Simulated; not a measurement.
# Rb, r2SCAN: a self-consistent calculation at fixed positions

Program: an electronic-structure code (development build), plane waves with its own PAW datasets. The cell is a known structure type with other elements put in, then strained and with its atoms displaced. It was generated, and needn't be a real material.

## Input

Lengths are in Å, energies in eV and positions fractional. Keys for the starting density, mixing and convergence are left out.

```yaml
crystal:
  lattice:
    - [-2.299232, 2.304895, 2.278346]
    - [2.321954, -2.294856, 2.291029]
    - [2.199951, 2.195575, -2.268307]
  atoms:
    - { symbol: Rb, position: [0.044259, 0.025597, 0.978399] }
kpoints:
  mp_grid: { grid: [6, 6, 6], shift: [0.0, 0.0, 0.5] }
magnetization:
  spin_polarized: false
scf:
  occupations: { method: gaussian, width: 0.0721 }
  lower_state_search: "off"
hamiltonian:
  pseudopotentials: { kind: paw }
  xc: r2scan
basis:
  ecutwfc: 500
```

## Result

- Free energy: -3277.4083 eV per cell, -3277.4083 eV per atom (its zero depends on the PAW datasets)
- Energy extrapolated to zero smearing: -3277.4070 eV per cell
- Valence electrons: 9
- k-points at the start of the run: 108
- Spin: not polarised

Electrons near each atom are the smooth valence density's integral over a sphere (radii in Å: Rb 1.40). The spheres may overlap, only waves up to 11 Å⁻¹ are summed, and the values aren't ionic charges.

| Atom | Electrons |
|---|---|
| Rb 1 | 7.49 |

Long-wave Fourier components of the smooth valence density, as its integral over the cell times exp(-iG·r), in electrons:

| h k l | d, Å | Re | Im |
|---|---|---|---|
| 1 -1 0 | 3.260 | 4.52 | -0.53 |
| 0 1 0 | 3.229 | 4.44 | -0.72 |
| 1 0 0 | 3.213 | 4.31 | -1.23 |
| 0 1 -1 | 3.197 | 4.26 | -1.30 |
| 1 0 -1 | 3.197 | 4.08 | -1.79 |
| 0 0 1 | 3.119 | 4.30 | 0.59 |
| 1 1 -1 | 2.285 | 2.21 | -1.43 |
| 1 -1 -1 | 2.259 | 2.48 | -0.64 |
| 1 -1 1 | 2.249 | 2.53 | 0.05 |
| 1 -2 0 | 1.879 | 1.50 | 0.07 |
| 0 2 -1 | 1.874 | 1.34 | -0.66 |
| 1 -2 1 | 1.870 | 1.45 | 0.26 |
| 2 -1 0 | 1.870 | 1.36 | -0.57 |
| 2 -1 -1 | 1.870 | 1.27 | -0.75 |

This state isn't known to be the ground state.
